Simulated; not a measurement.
# C2N2OSeH6, PBE: a self-consistent calculation at fixed positions

Program: an electronic-structure code (development build), plane waves with its own PAW datasets. The system is an isolated atom, molecule or cluster in a periodic box.

## Input

Lengths are in Å, energies in eV and positions fractional. Keys for the starting density, mixing and convergence are left out.

```yaml
crystal:
  lattice:
    - [11.814281, 0.0, 0.0]
    - [0.0, 12.688042, 0.0]
    - [0.0, 0.0, 11.842009]
  atoms:
    - { symbol: C, position: [0.511470558, 0.45167746, 0.41606623] }
    - { symbol: "N", position: [0.44781729, 0.548248425, 0.438548935] }
    - { symbol: "N", position: [0.489686588, 0.608500871, 0.527176406] }
    - { symbol: O, position: [0.581361693, 0.661061194, 0.496481447] }
    - { symbol: Se, position: [0.53755846, 0.507815149, 0.636846251] }
    - { symbol: C, position: [0.534054553, 0.389267849, 0.524406269] }
    - { symbol: H, position: [0.459469648, 0.394421625, 0.363153749] }
    - { symbol: H, position: [0.591234722, 0.462904024, 0.372462221] }
    - { symbol: H, position: [0.364006079, 0.527956865, 0.45112155] }
    - { symbol: H, position: [0.635993921, 0.615775672, 0.446977331] }
    - { symbol: H, position: [0.610138572, 0.35905408, 0.521733041] }
    - { symbol: H, position: [0.470166241, 0.338938806, 0.551079901] }
kpoints:
  mp_grid: { grid: [1, 1, 1], shift: [0.0, 0.0, 0.0] }
magnetization:
  spin_polarized: false
scf:
  occupations: { method: fermi_dirac }
  lower_state_search: "off"
hamiltonian:
  pseudopotentials: { kind: paw }
  xc: pbe
basis:
  ecutwfc: 420
```

## Result

- Free energy: -7397.8985 eV per cell, -616.4915 eV per atom (its zero depends on the PAW datasets)
- Energy extrapolated to zero smearing: -7397.8985 eV per cell
- Valence electrons: 46
- k-points at the start of the run: 1
- Spin: not polarised

Electrons near each atom are the smooth valence density's integral over a sphere (radii in Å: C 1.06, N 1.02, O 0.95, Se 1.40, H 0.66). The spheres may overlap, only waves up to 11 Å⁻¹ are summed, and the values aren't ionic charges.

| Atom | Electrons |
|---|---|
| C 1 | 4.70 |
| N 2 | 5.58 |
| N 3 | 5.64 |
| O 4 | 6.01 |
| Se 5 | 15.29 |
| C 6 | 4.62 |
| H 7 | 0.82 |
| H 8 | 0.89 |
| H 9 | 0.93 |
| H 10 | 0.88 |
| H 11 | 1.03 |
| H 12 | 0.95 |

Long-wave Fourier components of the smooth valence density, as its integral over the cell times exp(-iG·r), in electrons:

| h k l | d, Å | Re | Im |
|---|---|---|---|
| 0 1 0 | 12.688 | -38.2 | 5.30 |
| 0 0 1 | 11.842 | -37.4 | 7.86 |
| 1 0 0 | 11.814 | -42.1 | 6.42 |
| 0 1 1 | 8.657 | 29.6 | -12.8 |
| 0 1 -1 | 8.657 | 30.9 | 2.44 |
| 1 1 0 | 8.646 | 33.8 | -9.07 |
| 1 -1 0 | 8.646 | 36.5 | -0.14 |
| 1 0 1 | 8.364 | 31.1 | -12.7 |
| 1 0 -1 | 8.364 | 37.1 | 2.56 |
| 1 1 1 | 6.983 | -22.8 | 15.0 |
| 1 1 -1 | 6.983 | -30.0 | 0.40 |
| 1 -1 1 | 6.983 | -26.7 | 6.37 |
| 1 -1 -1 | 6.983 | -31.3 | -8.55 |
| 0 2 0 | 6.344 | 21.4 | -6.24 |

This state isn't known to be the ground state.
